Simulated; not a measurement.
# Si2SrPd2, r2SCAN: a self-consistent calculation at fixed positions

Program: an electronic-structure code (development build), plane waves with its own PAW datasets. The cell is strained, with displaced atoms. It was generated, and needn't be a real material.

## Input

Lengths are in Å, energies in eV and positions fractional. Keys for the starting density, mixing and convergence are left out.

```yaml
crystal:
  lattice:
    - [0.033419, 4.344352, -0.004774]
    - [4.306127, 0.033419, -0.036335]
    - [2.211402, 2.194356, -5.00811]
  atoms:
    - { symbol: Si, position: [0.395045, 0.348387, 0.253587] }
    - { symbol: Si, position: [0.652167, 0.615739, 0.723541] }
    - { symbol: Sr, position: [0.984425, 0.983134, 0.012883] }
    - { symbol: Pd, position: [0.711962, 0.210354, 0.509407] }
    - { symbol: Pd, position: [0.231177, 0.749539, 0.499059] }
kpoints:
  mp_grid: { grid: [5, 5, 4], shift: [0.5, 0.5, 0.5] }
magnetization:
  spin_polarized: false
scf:
  occupations: { method: fermi_dirac, width: 0.0132 }
  lower_state_search: "off"
hamiltonian:
  pseudopotentials: { kind: paw }
  xc: r2scan
basis:
  ecutwfc: 500
```

## Result

- Free energy: -18808.2483 eV per cell, -3761.6497 eV per atom (its zero depends on the PAW datasets)
- Energy extrapolated to zero smearing: -18808.2474 eV per cell
- Valence electrons: 54
- k-points at the start of the run: 50
- Spin: not polarised

Electrons near each atom are the smooth valence density's integral over a sphere (radii in Å: Si 1.40, Sr 1.40, Pd 1.40). The spheres may overlap, only waves up to 11 Å⁻¹ are summed, and the values aren't ionic charges.

| Atom | Electrons |
|---|---|
| Si 1 | 3.52 |
| Si 2 | 3.62 |
| Sr 3 | 8.08 |
| Pd 4 | 17.58 |
| Pd 5 | 17.56 |

Long-wave Fourier components of the smooth valence density, as its integral over the cell times exp(-iG·r), in electrons:

| h k l | d, Å | Re | Im |
|---|---|---|---|
| 0 0 1 | 4.987 | -23.8 | 0.19 |
| 1 0 1 | 3.986 | 4.36 | 0.41 |
| 1 0 0 | 3.980 | 1.77 | 0.70 |
| 0 1 1 | 3.977 | 1.02 | -0.59 |
| 0 1 0 | 3.929 | 6.90 | 0.79 |
| 1 1 1 | 3.082 | -15.7 | -5.85 |
| 1 -1 0 | 3.035 | -16.7 | -1.90 |
| 0 1 2 | 2.653 | 6.17 | 0.15 |
| 1 0 2 | 2.643 | 5.06 | -0.26 |
| 1 0 -1 | 2.638 | 6.71 | 0.84 |
| 1 1 2 | 2.637 | 23.7 | 5.33 |
| 0 1 -1 | 2.610 | 1.61 | 0.26 |
| 1 1 0 | 2.606 | 22.9 | 6.87 |
| 1 -1 -1 | 2.604 | 24.2 | 1.95 |

This state isn't known to be the ground state.
